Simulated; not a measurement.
# Mn2Se4Sb4, PBE with spin-orbit coupling: a self-consistent calculation at fixed positions

Program: an electronic-structure code (development build), plane waves with its own PAW datasets. The cell is a known structure type with other elements put in, at an estimated volume. It was generated, and needn't be a real material.

## Input

Lengths are in Å, energies in eV and positions fractional. Keys for the starting density, mixing and convergence are left out.

```yaml
crystal:
  lattice:
    - [0.0, 0.0, 6.09345]
    - [6.918491, 0.0, 0.0]
    - [3.459245, 6.528762, -3.046725]
  atoms:
    - { symbol: Mn, position: [0.25, 0.0, 0.0] }
    - { symbol: Mn, position: [0.75, 0.0, 0.0] }
    - { symbol: Se, position: [0.90209, 0.27841, 0.80418] }
    - { symbol: Se, position: [0.09791, 0.72159, 0.19582] }
    - { symbol: Se, position: [0.59791, 0.08259, 0.19582] }
    - { symbol: Se, position: [0.40209, 0.91741, 0.80418] }
    - { symbol: Sb, position: [0.14886, 0.19093, 0.29772] }
    - { symbol: Sb, position: [0.85114, 0.80907, 0.70228] }
    - { symbol: Sb, position: [0.35114, 0.48865, 0.70228] }
    - { symbol: Sb, position: [0.64886, 0.51135, 0.29772] }
kpoints:
  mp_grid: { grid: [3, 3, 3], shift: [0.0, 0.0, 0.5] }
magnetization:
  noncollinear: true
  spin_orbit: true
scf:
  occupations: { method: fermi_dirac, width: 0.0988 }
hamiltonian:
  pseudopotentials: { kind: paw_fr }
  xc: pbe
basis:
  ecutwfc: 420
```

## Result

- Free energy: -55619.4967 eV per cell, -5561.9497 eV per atom (its zero depends on the PAW datasets)
- Energy extrapolated to zero smearing: -55619.3139 eV per cell
- Valence electrons: 154
- k-points at the start of the run: 8
- Spin: spinor wavefunctions, with every site's spin moment under 0.01 μB

Electrons near each atom are the smooth valence density's integral over a sphere (radii in Å: Mn 1.40, Se 1.40, Sb 1.40). The spheres may overlap, only waves up to 11 Å⁻¹ are summed, and the values aren't ionic charges.

| Atom | Electrons |
|---|---|
| Mn 1 | 14.75 |
| Mn 2 | 14.75 |
| Se 3 | 14.99 |
| Se 4 | 14.99 |
| Se 5 | 14.99 |
| Se 6 | 14.99 |
| Sb 7 | 12.76 |
| Sb 8 | 12.76 |
| Sb 9 | 12.76 |
| Sb 10 | 12.76 |

Long-wave Fourier components of the smooth valence density, as its integral over the cell times exp(-iG·r), in electrons:

| h k l | d, Å | Re | Im |
|---|---|---|---|
| 0 0 1 | 6.529 | 31.4 | 0.00 |
| 0 1 0 | 6.113 | 30.6 | 0.00 |
| 0 1 1 | 6.113 | 30.6 | 0.00 |
| 1 1 1 | 3.745 | 8.60 | 0.00 |
| 1 -1 -2 | 3.745 | 8.60 | 0.00 |
| 1 1 -1 | 3.745 | -8.60 | 0.00 |
| 1 -1 0 | 3.745 | -8.60 | 0.00 |
| 0 1 2 | 3.684 | 38.2 | 0.00 |
| 0 1 -1 | 3.684 | 38.2 | 0.00 |
| 0 2 1 | 3.459 | -24.4 | 0.00 |
| 0 0 2 | 3.264 | -44.6 | 0.00 |
| 0 2 0 | 3.057 | 16.2 | 0.00 |
| 0 2 2 | 3.057 | 16.2 | 0.00 |
| 2 0 -1 | 3.047 | 58.2 | 0.00 |

A later search on this cell and these settings reached a state 75 meV per atom lower, so the state above isn't the ground state.
